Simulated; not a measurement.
# Np2O4, PBE +U: a self-consistent calculation at fixed positions

Program: an electronic-structure code (development build), plane waves with its own PAW datasets. The cell is a known structure type with other elements put in, at an estimated volume. It was generated, and needn't be a real material.

## Input

Lengths are in Å, energies in eV and positions fractional. Keys for the starting density, mixing and convergence are left out.

```yaml
crystal:
  lattice:
    - [2.76717724, 2.76717724, 0.0]
    - [-2.76717724, 2.76717724, 0.0]
    - [0.0, 0.0, 5.53435447]
  atoms:
    - { symbol: Np, position: [0.0, 0.0, 0.0], spin: 3.0 }
    - { symbol: Np, position: [0.5, 0.5, 0.5], spin: 3.0 }
    - { symbol: O, position: [0.5, 0.0, 0.25] }
    - { symbol: O, position: [0.0, 0.5, 0.75] }
    - { symbol: O, position: [0.5, 0.0, 0.75] }
    - { symbol: O, position: [0.0, 0.5, 0.25] }
kpoints:
  mp_grid: { grid: [5, 5, 3], shift: [0.5, 0.5, 0.5] }
magnetization:
  spin_polarized: true
scf:
  occupations: { method: fermi_dirac }
hamiltonian:
  pseudopotentials: { kind: paw }
  xc: pbe
  hubbard:
    sites: [{ species: Np, l: f, u_eff: 4.72 }]
    projectors: all-electron-ortho-atomic
basis:
  ecutwfc: 420
```

## Result

- Free energy: -31404.1397 eV per cell, -5234.0233 eV per atom (its zero depends on the PAW datasets)
- Energy extrapolated to zero smearing: -31404.1397 eV per cell
- Valence electrons: 54
- k-points at the start of the run: 38 (the crystal's symmetry wasn't imposed)
- Spin: collinear
- Total spin moment of the cell: about 6.0 μB

Electrons near each atom are the smooth valence density's integral over a sphere (radii in Å: Np 1.40, O 0.95). The spheres may overlap, only waves up to 11 Å⁻¹ are summed, and the values aren't ionic charges. The spin moments are the program's own, from other spheres that don't overlap.

| Atom | Electrons | Spin moment, μB |
|---|---|---|
| Np 1 | 11.91 | 2.73 |
| Np 2 | 11.91 | 2.73 |
| O 3 | 5.72 | -0.03 |
| O 4 | 5.72 | -0.03 |
| O 5 | 5.72 | -0.03 |
| O 6 | 5.72 | -0.03 |

Long-wave Fourier components of the smooth valence density, as the integral over the cell of the density times exp(-iG·r), in electrons:

| h k l | d, Å | Re | Im |
|---|---|---|---|
| 0 1 1 | 3.195 | 14.1 | 0.00 |
| 0 1 -1 | 3.195 | 14.1 | 0.00 |
| 1 0 1 | 3.195 | 14.1 | 0.00 |
| 1 0 -1 | 3.195 | 14.1 | 0.00 |
| 1 1 0 | 2.767 | -5.86 | 0.00 |
| 1 -1 0 | 2.767 | -5.86 | 0.00 |
| 0 0 2 | 2.767 | -5.85 | 0.00 |
| 0 2 0 | 1.957 | 17.1 | 0.00 |
| 2 0 0 | 1.957 | 17.1 | 0.00 |
| 1 1 2 | 1.957 | 17.1 | 0.00 |
| 1 1 -2 | 1.957 | 17.1 | 0.00 |
| 1 -1 2 | 1.957 | 17.1 | 0.00 |
| 1 -1 -2 | 1.957 | 17.1 | 0.00 |
| 1 2 1 | 1.669 | 2.96 | 0.00 |

This state isn't known to be the ground state. An open f shell has many self-consistent states, and a run often ends in a higher one.
